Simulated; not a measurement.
# TmPd2Si2, PBE: a self-consistent calculation at fixed positions

Program: an electronic-structure code (development build), plane waves with its own PAW datasets. The cell matches entry 1538946 of the Crystallography Open Database, at 1.049 times its volume per atom.

## Input

Lengths are in Å, energies in eV and positions fractional. Keys for the starting density, mixing and convergence are left out.

```yaml
crystal:
  lattice:
    - [-2.08209148, 2.08209148, 5.02079746]
    - [2.08209148, -2.08209148, 5.02079746]
    - [2.08209148, 2.08209148, -5.02079746]
  atoms:
    - { symbol: Tm, position: [0.0, 0.0, 0.0], spin: -2.0 }
    - { symbol: Pd, position: [0.75, 0.25, 0.5], spin: 1.0 }
    - { symbol: Pd, position: [0.25, 0.75, 0.5], spin: 1.0 }
    - { symbol: Si, position: [0.375, 0.375, 0.0] }
    - { symbol: Si, position: [0.625, 0.625, 0.0] }
kpoints:
  mp_grid: { grid: [5, 5, 6], shift: [0.5, 0.5, 0.5] }
magnetization:
  spin_polarized: true
scf:
  occupations: { method: fermi_dirac }
hamiltonian:
  pseudopotentials: { kind: paw }
  xc: pbe
basis:
  ecutwfc: 420
```

## Result

- Free energy: -28133.2428 eV per cell, -5626.6486 eV per atom (its zero depends on the PAW datasets)
- Energy extrapolated to zero smearing: -28133.1024 eV per cell
- Valence electrons: 67
- k-points at the start of the run: 75 (the crystal's symmetry wasn't imposed)
- Spin: collinear
- Total spin moment of the cell: about -1.4 μB

Electrons near each atom are the smooth valence density's integral over a sphere (radii in Å: Tm 1.40, Pd 1.40, Si 1.40). The spheres may overlap, only waves up to 11 Å⁻¹ are summed, and the values aren't ionic charges. The spin moments are the program's own, from other spheres that don't overlap.

| Atom | Electrons | Spin moment, μB |
|---|---|---|
| Tm 1 | 20.76 | -1.40 |
| Pd 2 | 17.59 | 0.00 |
| Pd 3 | 17.59 | 0.00 |
| Si 4 | 3.65 | 0.00 |
| Si 5 | 3.65 | 0.00 |

Long-wave Fourier components of the smooth valence density, as its integral over the cell times exp(-iG·r), in electrons:

| h k l | d, Å | Re | Im |
|---|---|---|---|
| 1 1 -1 | 5.021 | -10.9 | 0.00 |
| 0 1 0 | 3.847 | 15.2 | 0.00 |
| 0 1 -1 | 3.847 | 15.2 | 0.00 |
| 1 0 0 | 3.847 | 15.2 | 0.00 |
| 1 0 -1 | 3.847 | 15.2 | 0.00 |
| 0 0 1 | 2.945 | -5.41 | 0.00 |
| 1 -1 0 | 2.945 | -5.41 | 0.00 |
| 1 2 -2 | 2.609 | 15.3 | 0.00 |
| 1 2 -1 | 2.609 | 15.3 | 0.00 |
| 2 1 -2 | 2.609 | 15.3 | 0.00 |
| 2 1 -1 | 2.609 | 15.3 | 0.00 |
| 0 2 -1 | 2.540 | 34.1 | 0.00 |
| 1 1 0 | 2.540 | 34.1 | 0.00 |
| 1 1 -2 | 2.540 | 34.1 | 0.00 |

This state isn't known to be the ground state. An open f shell has many self-consistent states, and a run often ends in a higher one.
